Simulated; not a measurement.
# Sb2P2Se10, r2SCAN: a self-consistent calculation at fixed positions

Program: an electronic-structure code (development build), plane waves with its own PAW datasets. The cell is a known structure type with other elements put in, then strained and with its atoms displaced. It was generated, and needn't be a real material.

## Input

Lengths are in Å, energies in eV and positions fractional. Keys for the starting density, mixing and convergence are left out.

```yaml
crystal:
  lattice:
    - [4.45989, 5.267663, -0.002625]
    - [4.445815, -5.255765, -0.00127]
    - [4.039739, 0.006462, -8.367618]
  atoms:
    - { symbol: Sb, position: [0.003174, 0.99812, 0.000566] }
    - { symbol: Sb, position: [0.004747, 0.002106, 0.502876] }
    - { symbol: P, position: [0.337545, 0.66648, 0.754069] }
    - { symbol: P, position: [0.669689, 0.340045, 0.244166] }
    - { symbol: Se, position: [0.863437, 0.313975, 0.37787] }
    - { symbol: Se, position: [0.686796, 0.13676, 0.121022] }
    - { symbol: Se, position: [0.133139, 0.683506, 0.623345] }
    - { symbol: Se, position: [0.312374, 0.867474, 0.873577] }
    - { symbol: Se, position: [0.631301, 0.734564, 0.601168] }
    - { symbol: Se, position: [0.247163, 0.362039, 0.907746] }
    - { symbol: Se, position: [0.372163, 0.257382, 0.405406] }
    - { symbol: Se, position: [0.736517, 0.626542, 0.099422] }
    - { symbol: Se, position: [0.907113, 0.094583, 0.7515] }
    - { symbol: Se, position: [0.092226, 0.913258, 0.247898] }
kpoints:
  mp_grid: { grid: [3, 3, 2], shift: [0.5, 0.5, 0.0] }
magnetization:
  spin_polarized: false
scf:
  occupations: { method: cold, width: 0.0444 }
  lower_state_search: "off"
hamiltonian:
  pseudopotentials: { kind: paw }
  xc: r2scan
basis:
  ecutwfc: 500
```

## Result

- Free energy: -69291.8505 eV per cell, -4949.4179 eV per atom (its zero depends on the PAW datasets)
- Energy extrapolated to zero smearing: -69291.8500 eV per cell
- Valence electrons: 200
- k-points at the start of the run: 10
- Spin: not polarised

Electrons near each atom are the smooth valence density's integral over a sphere (radii in Å: Sb 1.40, P 1.39, Se 1.40). The spheres may overlap, only waves up to 11 Å⁻¹ are summed, and the values aren't ionic charges.

| Atom | Electrons |
|---|---|
| Sb 1 | 13.26 |
| Sb 2 | 13.21 |
| P 3 | 6.10 |
| P 4 | 6.27 |
| Se 5 | 15.28 |
| Se 6 | 15.31 |
| Se 7 | 15.24 |
| Se 8 | 15.38 |
| Se 9 | 15.33 |
| Se 10 | 15.32 |
| Se 11 | 15.31 |
| Se 12 | 15.44 |
| Se 13 | 15.09 |
| Se 14 | 15.09 |

Long-wave Fourier components of the smooth valence density, as its integral over the cell times exp(-iG·r), in electrons:

| h k l | d, Å | Re | Im |
|---|---|---|---|
| 0 0 1 | 8.366 | 0.69 | 0.58 |
| 1 0 0 | 6.385 | 33.1 | -0.15 |
| 0 1 0 | 6.371 | 32.1 | -1.65 |
| 1 0 1 | 6.221 | 22.6 | 0.68 |
| 0 1 1 | 6.207 | -21.3 | 0.05 |
| 1 -1 0 | 5.262 | 22.0 | -1.22 |
| 1 -1 1 | 4.455 | -36.7 | 0.32 |
| 1 -1 -1 | 4.454 | 36.9 | 1.41 |
| 1 1 1 | 4.447 | 0.11 | -1.50 |
| 1 0 -1 | 4.394 | -30.4 | -0.82 |
| 0 1 -1 | 4.390 | 32.3 | -0.91 |
| 1 0 2 | 4.236 | 43.2 | -0.86 |
| 0 1 2 | 4.231 | 42.4 | -0.98 |
| 0 0 2 | 4.183 | 9.16 | -1.40 |

This state isn't known to be the ground state.
